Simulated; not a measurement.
# S2C5H4, a composed functional: a self-consistent calculation at fixed positions

Program: an electronic-structure code (development build), plane waves with its own PAW datasets. The system is an isolated atom, molecule or cluster in a periodic box.

## Input

Lengths are in Å, energies in eV and positions fractional. Keys for the starting density, mixing and convergence are left out.

```yaml
crystal:
  lattice:
    - [11.987453, 0.0, 0.0]
    - [0.0, 12.035749, 0.0]
    - [0.0, 0.0, 12.545231]
  atoms:
    - { symbol: S, position: [0.438962982, 0.434210156, 0.376295128] }
    - { symbol: C, position: [0.507068454, 0.563930478, 0.406917222] }
    - { symbol: S, position: [0.491233332, 0.664402601, 0.321968239] }
    - { symbol: C, position: [0.587700315, 0.575314651, 0.497693482] }
    - { symbol: C, position: [0.535291597, 0.528276376, 0.600309102] }
    - { symbol: C, position: [0.454748346, 0.452538896, 0.589780509] }
    - { symbol: C, position: [0.397873512, 0.394827945, 0.515012245] }
    - { symbol: H, position: [0.663050534, 0.53036035, 0.478939353] }
    - { symbol: H, position: [0.609215961, 0.658390891, 0.509705379] }
    - { symbol: H, position: [0.560628961, 0.553301016, 0.678031761] }
    - { symbol: H, position: [0.336949466, 0.335597399, 0.52730732] }
kpoints:
  mp_grid: { grid: [1, 1, 1], shift: [0.0, 0.0, 0.0] }
magnetization:
  spin_polarized: false
scf:
  occupations: { method: gaussian, width: 0.0208 }
  lower_state_search: "off"
hamiltonian:
  pseudopotentials: { kind: paw }
  xc:
    exchange: { pbe: { weight: 1.0, kappa: 0.686, mu: 0.1993 } }
    correlation: pbe
basis:
  ecutwfc: 420
```

## Result

- Free energy: -3099.6623 eV per cell, -281.7875 eV per atom (its zero depends on the PAW datasets)
- Energy extrapolated to zero smearing: -3099.6622 eV per cell
- Valence electrons: 36
- k-points at the start of the run: 1
- Spin: not polarised

Electrons near each atom are the smooth valence density's integral over a sphere (radii in Å: S 1.32, C 1.06, H 0.66). The spheres may overlap, only waves up to 11 Å⁻¹ are summed, and the values aren't ionic charges.

| Atom | Electrons |
|---|---|
| S 1 | 5.53 |
| C 2 | 4.32 |
| S 3 | 5.61 |
| C 4 | 4.72 |
| C 5 | 4.57 |
| C 6 | 4.52 |
| C 7 | 4.40 |
| H 8 | 0.87 |
| H 9 | 0.93 |
| H 10 | 0.89 |
| H 11 | 0.92 |

Long-wave Fourier components of the smooth valence density, as its integral over the cell times exp(-iG·r), in electrons:

| h k l | d, Å | Re | Im |
|---|---|---|---|
| 0 0 1 | 12.545 | -27.1 | -5.72 |
| 0 1 0 | 12.036 | -28.5 | 3.59 |
| 1 0 0 | 11.988 | -31.3 | -1.91 |
| 0 1 1 | 8.685 | 25.9 | 1.70 |
| 0 1 -1 | 8.685 | 18.2 | -3.85 |
| 1 0 1 | 8.667 | 21.9 | 6.51 |
| 1 0 -1 | 8.667 | 24.6 | -4.14 |
| 1 1 0 | 8.493 | 20.2 | -2.68 |
| 1 -1 0 | 8.493 | 29.5 | 5.01 |
| 1 1 1 | 7.033 | -17.2 | -1.95 |
| 1 1 -1 | 7.033 | -12.2 | 3.54 |
| 1 -1 1 | 7.033 | -18.4 | -4.36 |
| 1 -1 -1 | 7.033 | -28.1 | 0.26 |
| 0 0 2 | 6.273 | 9.74 | 4.02 |

This state isn't known to be the ground state.
